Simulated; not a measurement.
# Na4Li2Cl9, a composed functional: a self-consistent calculation at fixed positions

Program: an electronic-structure code (development build), plane waves with its own PAW datasets. The cell is a crystal's, with a point defect. It was generated, and needn't be a real material.

## Input

Lengths are in Å, energies in eV and positions fractional. Keys for the starting density, mixing and convergence are left out.

```yaml
crystal:
  lattice:
    - [7.505729, 0.061436, 0.053515]
    - [0.085657, 6.721056, 0.04096]
    - [-0.029051, 0.018071, 8.209109]
  atoms:
    - { symbol: Na, position: [0.475611, 0.976931, 0.193857] }
    - { symbol: Na, position: [0.055857, 0.498706, 0.467891] }
    - { symbol: Na, position: [0.567119, 0.036242, 0.694104] }
    - { symbol: Na, position: [0.895631, 0.548872, 0.938708] }
    - { symbol: Li, position: [0.339969, 0.575363, 0.895464] }
    - { symbol: Li, position: [0.095507, 0.050994, 0.82625] }
    - { symbol: Cl, position: [0.519352, 0.499666, 0.431807] }
    - { symbol: Cl, position: [0.014512, 0.981593, 0.169754] }
    - { symbol: Cl, position: [0.854139, 0.233638, 0.695718] }
    - { symbol: Cl, position: [0.681442, 0.73511, 0.440282] }
    - { symbol: Cl, position: [0.325856, 0.196598, 0.467958] }
    - { symbol: Cl, position: [0.190153, 0.691034, 0.163451] }
    - { symbol: Cl, position: [0.834224, 0.228329, 0.183512] }
    - { symbol: Cl, position: [0.346321, 0.240427, 0.910399] }
    - { symbol: Cl, position: [0.59866, 0.758422, 0.932523] }
kpoints:
  mp_grid: { grid: [3, 3, 3], shift: [0.0, 0.5, 0.0] }
magnetization:
  spin_polarized: false
scf:
  occupations: { method: fermi_dirac }
  lower_state_search: "off"
hamiltonian:
  pseudopotentials: { kind: paw }
  xc:
    exchange: { pbe: { weight: 1.0, kappa: 0.922, mu: 0.2643 } }
    correlation: pbe
basis:
  ecutwfc: 420
```

## Result

- Free energy: -16208.7259 eV per cell, -1080.5817 eV per atom (its zero depends on the PAW datasets)
- Energy extrapolated to zero smearing: -16208.6283 eV per cell
- Valence electrons: 105
- k-points at the start of the run: 14
- Spin: not polarised

Electrons near each atom are the smooth valence density's integral over a sphere (radii in Å: Na 1.40, Li 1.40, Cl 1.28). The spheres may overlap, only waves up to 11 Å⁻¹ are summed, and the values aren't ionic charges.

| Atom | Electrons |
|---|---|
| Na 1 | 8.16 |
| Na 2 | 8.12 |
| Na 3 | 8.28 |
| Na 4 | 8.19 |
| Li 5 | 2.73 |
| Li 6 | 2.50 |
| Cl 7 | 6.29 |
| Cl 8 | 6.26 |
| Cl 9 | 6.23 |
| Cl 10 | 6.32 |
| Cl 11 | 6.20 |
| Cl 12 | 6.23 |
| Cl 13 | 6.24 |
| Cl 14 | 6.26 |
| Cl 15 | 6.26 |

Long-wave Fourier components of the smooth valence density, as its integral over the cell times exp(-iG·r), in electrons:

| h k l | d, Å | Re | Im |
|---|---|---|---|
| 0 0 1 | 8.209 | 3.03 | -5.62 |
| 1 0 0 | 7.505 | -5.73 | 4.07 |
| 0 1 0 | 6.720 | 1.65 | -3.73 |
| 1 0 1 | 5.548 | -2.02 | -4.27 |
| 1 0 -1 | 5.529 | 11.6 | 3.23 |
| 0 1 1 | 5.221 | 15.0 | 5.56 |
| 0 1 -1 | 5.179 | -2.86 | 8.36 |
| 1 1 0 | 5.059 | -18.6 | -3.60 |
| 1 -1 0 | 4.955 | -11.3 | 3.95 |
| 1 1 1 | 4.323 | 3.71 | -13.0 |
| 1 1 -1 | 4.291 | 5.47 | 4.31 |
| 1 -1 -1 | 4.249 | -1.75 | -4.69 |
| 1 -1 1 | 4.235 | -4.29 | -2.90 |
| 0 0 2 | 4.104 | 4.91 | 4.10 |

This state isn't known to be the ground state.
